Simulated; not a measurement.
# Tb2Cs2Cd2S6, PBE +U: a self-consistent calculation at fixed positions

Program: an electronic-structure code (development build), plane waves with its own PAW datasets. The cell is a known structure type with other elements put in, then strained and with its atoms displaced. It was generated, and needn't be a real material.

## Input

Lengths are in Å, energies in eV and positions fractional. Keys for the starting density, mixing and convergence are left out.

```yaml
crystal:
  lattice:
    - [4.011799, -0.107016, 0.010491]
    - [2.2047, -7.731555, 0.183894]
    - [-0.027352, 0.250723, -10.206889]
  atoms:
    - { symbol: Tb, position: [0.958991, 0.969182, 0.005456] }
    - { symbol: Tb, position: [0.991952, 0.991558, 0.506092] }
    - { symbol: Cs, position: [0.647699, 0.503724, 0.720929] }
    - { symbol: Cs, position: [0.27592, 0.490669, 0.25744] }
    - { symbol: Cd, position: [0.418911, 0.106651, 0.755595] }
    - { symbol: Cd, position: [0.559511, 0.907308, 0.232565] }
    - { symbol: S, position: [0.346184, 0.229386, 0.977549] }
    - { symbol: S, position: [0.657421, 0.760383, 0.451842] }
    - { symbol: S, position: [0.658966, 0.738264, 0.036554] }
    - { symbol: S, position: [0.294482, 0.283584, 0.558151] }
    - { symbol: S, position: [0.073225, 0.850462, 0.750901] }
    - { symbol: S, position: [0.936835, 0.096263, 0.275363] }
kpoints:
  mp_grid: { grid: [5, 3, 2], shift: [0.5, 0.5, 0.0] }
magnetization:
  spin_polarized: false
scf:
  occupations: { method: fermi_dirac }
hamiltonian:
  pseudopotentials: { kind: paw }
  xc: pbe
  hubbard:
    projectors: all-electron-ortho-atomic
    sites: [{ species: Tb, l: f, u_eff: 3.06 }]
basis:
  ecutwfc: 420
```

## Result

- Free energy: -53152.1144 eV per cell, -4429.3429 eV per atom (its zero depends on the PAW datasets)
- Energy extrapolated to zero smearing: -53152.1018 eV per cell
- Valence electrons: 132
- k-points at the start of the run: 16
- Spin: not polarised

Electrons near each atom are the smooth valence density's integral over a sphere (radii in Å: Tb 1.40, Cs 1.40, Cd 1.40, S 1.32). The spheres may overlap, only waves up to 11 Å⁻¹ are summed, and the values aren't ionic charges.

| Atom | Electrons |
|---|---|
| Tb 1 | 16.85 |
| Tb 2 | 16.83 |
| Cs 3 | 6.75 |
| Cs 4 | 6.70 |
| Cd 5 | 18.83 |
| Cd 6 | 19.03 |
| S 7 | 5.33 |
| S 8 | 5.38 |
| S 9 | 5.45 |
| S 10 | 5.32 |
| S 11 | 5.32 |
| S 12 | 5.47 |

Eigenvalues of the Hubbard occupation matrices (for one spin):

- Tb 1 4f: 0.02 0.06 0.09 1.00 1.00 1.00 1.00
- Tb 2 4f: 0.01 0.05 0.10 1.00 1.00 1.00 1.00

Long-wave Fourier components of the smooth valence density, as its integral over the cell times exp(-iG·r), in electrons:

| h k l | d, Å | Re | Im |
|---|---|---|---|
| 0 0 1 | 10.198 | 0.50 | 0.01 |
| 0 1 0 | 7.663 | 56.4 | 4.05 |
| 0 1 -1 | 6.271 | -15.0 | 5.30 |
| 0 1 1 | 5.991 | 22.2 | 1.02 |
| 0 0 2 | 5.099 | -7.33 | -6.03 |
| 0 1 -2 | 4.342 | 5.09 | 4.65 |
| 0 1 2 | 4.155 | 7.79 | 3.30 |
| 1 1 0 | 3.928 | -7.50 | 7.85 |
| 0 2 0 | 3.832 | 30.2 | 6.68 |
| 1 0 0 | 3.829 | -5.01 | 0.88 |
| 1 1 -1 | 3.685 | -2.44 | 2.80 |
| 1 1 1 | 3.647 | -6.40 | 5.88 |
| 0 2 -1 | 3.644 | -23.7 | 6.45 |
| 1 0 1 | 3.595 | 8.06 | 2.17 |

This state isn't known to be the ground state.
